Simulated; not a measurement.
# O, PBE: a self-consistent calculation at fixed positions

Program: an electronic-structure code (development build), plane waves with its own PAW datasets. The system is an isolated atom, molecule or cluster in a periodic box.

## Input

Lengths are in Å, energies in eV and positions fractional. Keys for the starting density, mixing and convergence are left out.

```yaml
crystal:
  lattice:
    - [6.21694, 0.0, 0.0]
    - [0.0, 7.373683, 0.0]
    - [0.0, 0.0, 9.214647]
  atoms:
    - { symbol: O, position: [0.821991, 0.356242, 0.765262] }
kpoints:
  mp_grid: { grid: [1, 1, 1], shift: [0.0, 0.0, 0.0] }
magnetization:
  spin_polarized: false
scf:
  occupations: { method: fermi_dirac }
  lower_state_search: "off"
hamiltonian:
  pseudopotentials: { kind: paw }
  xc: pbe
basis:
  ecutwfc: 420
```

## Result

- Free energy: -560.3359 eV per cell, -560.3359 eV per atom (its zero depends on the PAW datasets)
- Energy extrapolated to zero smearing: -560.1450 eV per cell
- Valence electrons: 6
- k-points at the start of the run: 1
- Spin: not polarised

Electrons near each atom are the smooth valence density's integral over a sphere (radii in Å: O 0.95). The spheres may overlap, only waves up to 11 Å⁻¹ are summed, and the values aren't ionic charges.

| Atom | Electrons |
|---|---|
| O 1 | 5.00 |

Long-wave Fourier components of the smooth valence density, as its integral over the cell times exp(-iG·r), in electrons:

| h k l | d, Å | Re | Im |
|---|---|---|---|
| 0 0 1 | 9.215 | 0.55 | 5.73 |
| 0 1 0 | 7.374 | -3.48 | -4.41 |
| 1 0 0 | 6.217 | 2.39 | 4.93 |
| 0 1 1 | 5.757 | 3.90 | -3.73 |
| 0 1 -1 | 5.757 | -4.54 | 2.92 |
| 1 0 1 | 5.154 | -4.49 | 2.74 |
| 1 0 -1 | 5.154 | 4.93 | -1.84 |
| 1 1 0 | 4.753 | 2.24 | -4.64 |
| 1 -1 0 | 4.753 | -5.03 | -1.10 |
| 0 0 2 | 4.607 | -5.01 | 0.97 |
| 1 1 1 | 4.224 | 4.64 | 1.72 |
| 1 1 -1 | 4.224 | -4.23 | -2.58 |
| 1 -1 1 | 4.224 | 0.59 | -4.92 |
| 1 -1 -1 | 4.224 | -1.52 | 4.72 |

This state isn't known to be the ground state.
